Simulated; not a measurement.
# Lu2Cl2O2Ho, PBE: a self-consistent calculation at fixed positions

Program: an electronic-structure code (development build), plane waves with its own PAW datasets. The cell is a crystal's, with a point defect. It was generated, and needn't be a real material.

## Input

Lengths are in Å, energies in eV and positions fractional. Keys for the starting density, mixing and convergence are left out.

```yaml
crystal:
  lattice:
    - [4.006713, 0.015964, -0.036294]
    - [0.015964, 3.926359, -0.071382]
    - [-0.086434, -0.169995, 9.166768]
  atoms:
    - { symbol: Lu, position: [0.727437, 0.722236, 0.399338] }
    - { symbol: Lu, position: [0.231776, 0.243659, 0.650849] }
    - { symbol: Cl, position: [0.245415, 0.254481, 0.181521] }
    - { symbol: Cl, position: [0.723975, 0.733099, 0.821436] }
    - { symbol: O, position: [0.770815, 0.290543, 0.517294] }
    - { symbol: O, position: [0.256251, 0.774881, 0.489351] }
    - { symbol: Ho, position: [0.099509, 0.671829, 0.012857] }
kpoints:
  mp_grid: { grid: [5, 5, 2], shift: [0.0, 0.0, 0.0] }
magnetization:
  spin_polarized: false
scf:
  occupations: { method: fermi_dirac }
  lower_state_search: "off"
hamiltonian:
  pseudopotentials: { kind: paw }
  xc: pbe
basis:
  ecutwfc: 420
```

## Result

- Free energy: -44085.5540 eV per cell, -6297.9363 eV per atom (its zero depends on the PAW datasets)
- Energy extrapolated to zero smearing: -44085.2225 eV per cell
- Valence electrons: 97
- k-points at the start of the run: 26
- Spin: not polarised

Electrons near each atom are the smooth valence density's integral over a sphere (radii in Å: Lu 1.40, Cl 1.28, O 0.95, Ho 1.40). The spheres may overlap, only waves up to 11 Å⁻¹ are summed, and the values aren't ionic charges.

| Atom | Electrons |
|---|---|
| Lu 1 | 23.10 |
| Lu 2 | 22.76 |
| Cl 3 | 6.33 |
| Cl 4 | 6.35 |
| O 5 | 5.73 |
| O 6 | 5.71 |
| Ho 7 | 19.29 |

Long-wave Fourier components of the smooth valence density, as its integral over the cell times exp(-iG·r), in electrons:

| h k l | d, Å | Re | Im |
|---|---|---|---|
| 0 0 1 | 9.161 | -19.3 | 3.81 |
| 0 0 2 | 4.580 | 20.5 | -2.83 |
| 1 0 0 | 4.006 | 12.4 | -9.62 |
| 0 1 0 | 3.924 | -11.3 | 13.8 |
| 1 0 -1 | 3.695 | -4.29 | -14.8 |
| 0 1 -1 | 3.656 | -25.3 | 6.71 |
| 1 0 1 | 3.646 | 29.5 | -11.3 |
| 0 1 1 | 3.560 | 15.7 | 11.8 |
| 0 0 3 | 3.054 | 19.3 | -13.9 |
| 1 0 -2 | 3.043 | 48.1 | 9.30 |
| 0 1 -2 | 3.035 | 30.0 | 25.2 |
| 1 0 2 | 2.989 | -27.1 | -3.86 |
| 0 1 2 | 2.928 | -44.2 | 20.1 |
| 1 1 0 | 2.814 | -28.4 | 1.94 |

This state isn't known to be the ground state.
